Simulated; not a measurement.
# La2F2O2, PBE: a self-consistent calculation at fixed positions

Program: an electronic-structure code (development build), plane waves with its own PAW datasets. The cell is a known structure type with other elements put in, then strained and with its atoms displaced. It was generated, and needn't be a real material.

## Input

Lengths are in Å, energies in eV and positions fractional. Keys for the starting density, mixing and convergence are left out.

```yaml
crystal:
  lattice:
    - [3.868158, -0.040727, -0.002455]
    - [-1.96935, 3.3447, 0.060056]
    - [-1.949908, 1.241124, 6.397836]
  atoms:
    - { symbol: La, position: [0.261617, 0.774181, 0.726499] }
    - { symbol: La, position: [0.758044, 0.231833, 0.2828] }
    - { symbol: F, position: [0.387497, 0.602564, 0.133415] }
    - { symbol: F, position: [0.648617, 0.386384, 0.857118] }
    - { symbol: O, position: [0.156231, 0.901433, 0.352055] }
    - { symbol: O, position: [0.856435, 0.070835, 0.645536] }
kpoints:
  mp_grid: { grid: [6, 6, 3], shift: [0.0, 0.5, 0.5] }
magnetization:
  spin_polarized: false
scf:
  occupations: { method: fermi_dirac }
  lower_state_search: "off"
hamiltonian:
  pseudopotentials: { kind: paw }
  xc: pbe
basis:
  ecutwfc: 420
```

## Result

- Free energy: -15262.2687 eV per cell, -2543.7114 eV per atom (its zero depends on the PAW datasets)
- Energy extrapolated to zero smearing: -15262.2687 eV per cell
- Valence electrons: 48
- k-points at the start of the run: 54
- Spin: not polarised

Electrons near each atom are the smooth valence density's integral over a sphere (radii in Å: La 1.40, F 0.96, O 0.95). The spheres may overlap, only waves up to 11 Å⁻¹ are summed, and the values aren't ionic charges.

| Atom | Electrons |
|---|---|
| La 1 | 8.56 |
| La 2 | 8.56 |
| F 3 | 6.78 |
| F 4 | 6.79 |
| O 5 | 5.82 |
| O 6 | 5.83 |

Long-wave Fourier components of the smooth valence density, as its integral over the cell times exp(-iG·r), in electrons:

| h k l | d, Å | Re | Im |
|---|---|---|---|
| 0 0 1 | 6.374 | -1.33 | 0.28 |
| 1 -1 -1 | 3.333 | -0.48 | 0.50 |
| 1 0 0 | 3.273 | -2.16 | 0.66 |
| 0 1 0 | 3.254 | 0.63 | 0.40 |
| 0 0 2 | 3.187 | -13.0 | 0.34 |
| 0 1 1 | 3.173 | -10.4 | 0.30 |
| 1 -1 0 | 3.163 | -7.27 | 0.17 |
| 1 0 -1 | 3.113 | -4.65 | -0.03 |
| 1 -1 -2 | 2.781 | -11.9 | 3.51 |
| 1 0 1 | 2.744 | -12.2 | 0.53 |
| 0 1 -1 | 2.684 | -11.6 | -0.61 |
| 0 1 2 | 2.553 | 2.96 | 0.01 |
| 1 -1 1 | 2.507 | 2.87 | -0.26 |
| 1 0 -2 | 2.483 | 2.64 | -1.00 |

This state isn't known to be the ground state.
